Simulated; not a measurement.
# Pb2Sb2O4Cl2, a composed functional: a self-consistent calculation at fixed positions

Program: an electronic-structure code (development build), plane waves with its own PAW datasets. The cell is strained, with displaced atoms. It was generated, and needn't be a real material.

## Input

Lengths are in Å, energies in eV and positions fractional. Keys for the starting density, mixing and convergence are left out.

```yaml
crystal:
  lattice:
    - [5.661866, -0.044318, -0.040242]
    - [2.87936, -6.114835, -0.032269]
    - [0.039128, -0.01081, -5.446631]
  atoms:
    - { symbol: Pb, position: [0.386418, 0.240472, 0.701081] }
    - { symbol: Pb, position: [0.625524, 0.74948, 0.254382] }
    - { symbol: Sb, position: [0.05875, 0.865306, 0.784146] }
    - { symbol: Sb, position: [0.926434, 0.131921, 0.242453] }
    - { symbol: O, position: [0.180958, 0.020601, 0.025708] }
    - { symbol: O, position: [0.835763, 0.972852, 0.524714] }
    - { symbol: O, position: [0.787086, 0.014092, 0.975626] }
    - { symbol: O, position: [0.179405, 0.996554, 0.512561] }
    - { symbol: Cl, position: [0.727047, 0.500063, 0.711868] }
    - { symbol: Cl, position: [0.215619, 0.544268, 0.262679] }
kpoints:
  mp_grid: { grid: [3, 2, 2], shift: [0, 0, 0] }
magnetization:
  spin_polarized: false
scf:
  occupations: { method: cold, width: 0.0163 }
hamiltonian:
  pseudopotentials: { kind: paw }
  xc: { exchange: pbesol, correlation: pbesol, exx: { coeff: 0.164 } }
total_charge: 1
basis:
  ecutwfc: 420
```

## Result

The hybrid ran on the mesh above. Its free energy and density were then corrected to a 4×3×4 mesh, by adding the change that a PBEsol run showed between the two meshes.

- Free energy: -40798.7349 eV per cell, -4079.8735 eV per atom (its zero depends on the PAW datasets)
- Valence electrons: 95
- k-points at the start of the run: 8
- Spin: not polarised

Electrons near each atom are the smooth valence density's integral over a sphere (radii in Å: Pb 1.40, Sb 1.40, O 0.95, Cl 1.28). The spheres may overlap, only waves up to 11 Å⁻¹ are summed, and the values aren't ionic charges.

| Atom | Electrons |
|---|---|
| Pb 1 | 11.67 |
| Pb 2 | 11.67 |
| Sb 3 | 14.27 |
| Sb 4 | 13.97 |
| O 5 | 5.91 |
| O 6 | 5.83 |
| O 7 | 5.91 |
| O 8 | 5.77 |
| Cl 9 | 6.13 |
| Cl 10 | 6.14 |

Long-wave Fourier components of the smooth valence density, as its integral over the cell times exp(-iG·r), in electrons:

| h k l | d, Å | Re | Im |
|---|---|---|---|
| 0 1 0 | 6.092 | 28.2 | 1.68 |
| 0 0 1 | 5.446 | -2.39 | 0.36 |
| 1 1 0 | 5.165 | 15.6 | 1.49 |
| 1 0 0 | 5.103 | 15.2 | 1.77 |
| 0 1 1 | 4.068 | 7.04 | 3.11 |
| 0 1 -1 | 4.053 | -0.76 | 0.35 |
| 1 1 1 | 3.775 | -10.5 | 0.13 |
| 1 0 1 | 3.745 | 12.9 | -0.29 |
| 1 1 -1 | 3.721 | 17.0 | -0.87 |
| 1 0 -1 | 3.703 | -6.33 | 2.03 |
| 1 2 0 | 3.325 | 20.9 | 0.91 |
| 1 -1 0 | 3.276 | 23.2 | -0.95 |
| 0 2 0 | 3.046 | 7.27 | -3.11 |
| 1 2 1 | 2.852 | -34.9 | -1.73 |

This state isn't known to be the ground state.
